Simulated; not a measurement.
# Te8Ge8, a composed functional: a self-consistent calculation at fixed positions

Program: an electronic-structure code (development build), plane waves with its own PAW datasets. The cell is a known structure type with other elements put in, then strained and with its atoms displaced. It was generated, and needn't be a real material.

## Input

Lengths are in Å, energies in eV and positions fractional. Keys for the starting density, mixing and convergence are left out.

```yaml
crystal:
  lattice:
    - [6.999408, 0.017861, -0.197893]
    - [0.009811, 8.578426, -0.329008]
    - [-1.879157, -1.812052, 6.598419]
  atoms:
    - { symbol: Te, position: [0.1852, 0.188665, 0.726946] }
    - { symbol: Te, position: [0.815415, 0.812016, 0.269365] }
    - { symbol: Ge, position: [0.18361, 0.465891, 0.717334] }
    - { symbol: Ge, position: [0.813172, 0.538097, 0.286554] }
    - { symbol: Te, position: [0.320056, 0.291907, 0.274344] }
    - { symbol: Te, position: [0.682984, 0.708849, 0.72529] }
    - { symbol: Ge, position: [0.693988, 0.069124, 0.708502] }
    - { symbol: Ge, position: [0.303034, 0.934196, 0.298629] }
    - { symbol: Ge, position: [0.847253, 0.169022, 0.305358] }
    - { symbol: Ge, position: [0.160937, 0.828321, 0.701031] }
    - { symbol: Ge, position: [0.323227, 0.564755, 0.288251] }
    - { symbol: Ge, position: [0.68374, 0.43906, 0.711036] }
    - { symbol: Te, position: [0.477063, 0.203686, 0.997812] }
    - { symbol: Te, position: [0.51911, 0.798929, 0.996196] }
    - { symbol: Te, position: [0.003249, 0.195392, 0.006151] }
    - { symbol: Te, position: [0.997986, 0.809546, 0.996526] }
kpoints:
  mp_grid: { grid: [3, 3, 3], shift: [0.5, 0.5, 0.0] }
magnetization:
  spin_polarized: false
scf:
  occupations: { method: fermi_dirac }
  lower_state_search: "off"
hamiltonian:
  pseudopotentials: { kind: paw }
  xc: { exchange: { b88: 0.19, rpbe: 0.81 }, correlation: pbe }
basis:
  ecutwfc: 420
```

## Result

- Free energy: -90318.6415 eV per cell, -5644.9151 eV per atom (its zero depends on the PAW datasets)
- Energy extrapolated to zero smearing: -90318.4657 eV per cell
- Valence electrons: 240
- k-points at the start of the run: 14
- Spin: not polarised

Electrons near each atom are the smooth valence density's integral over a sphere (radii in Å: Te 1.40, Ge 1.40). The spheres may overlap, only waves up to 11 Å⁻¹ are summed, and the values aren't ionic charges.

| Atom | Electrons |
|---|---|
| Te 1 | 14.56 |
| Te 2 | 14.54 |
| Ge 3 | 12.73 |
| Ge 4 | 12.73 |
| Te 5 | 14.60 |
| Te 6 | 14.62 |
| Ge 7 | 12.73 |
| Ge 8 | 12.73 |
| Ge 9 | 12.65 |
| Ge 10 | 12.67 |
| Ge 11 | 12.83 |
| Ge 12 | 12.86 |
| Te 13 | 14.56 |
| Te 14 | 14.54 |
| Te 15 | 14.52 |
| Te 16 | 14.53 |

Long-wave Fourier components of the smooth valence density, as the integral over the cell of the density times exp(-iG·r), in electrons:

| h k l | d, Å | Re | Im |
|---|---|---|---|
| 0 1 0 | 8.181 | 9.10 | 0.23 |
| 1 0 0 | 6.672 | 4.48 | -0.45 |
| 0 0 1 | 6.469 | 20.9 | 0.62 |
| 0 1 -1 | 6.042 | 15.9 | 0.31 |
| 1 0 -1 | 5.564 | 0.97 | 0.16 |
| 1 -1 0 | 5.408 | 26.0 | -0.22 |
| 1 1 -1 | 5.063 | -11.9 | 1.87 |
| 1 1 0 | 4.962 | -10.4 | -0.88 |
| 0 1 1 | 4.460 | 17.9 | -0.11 |
| 1 -1 -1 | 4.245 | 6.80 | 2.31 |
| 0 2 0 | 4.091 | -35.0 | -0.35 |
| 1 0 1 | 4.068 | -2.93 | -0.72 |
| 1 -1 1 | 4.059 | 5.98 | -1.66 |
| 0 2 -1 | 4.057 | -40.0 | 1.71 |

This state isn't known to be the ground state.
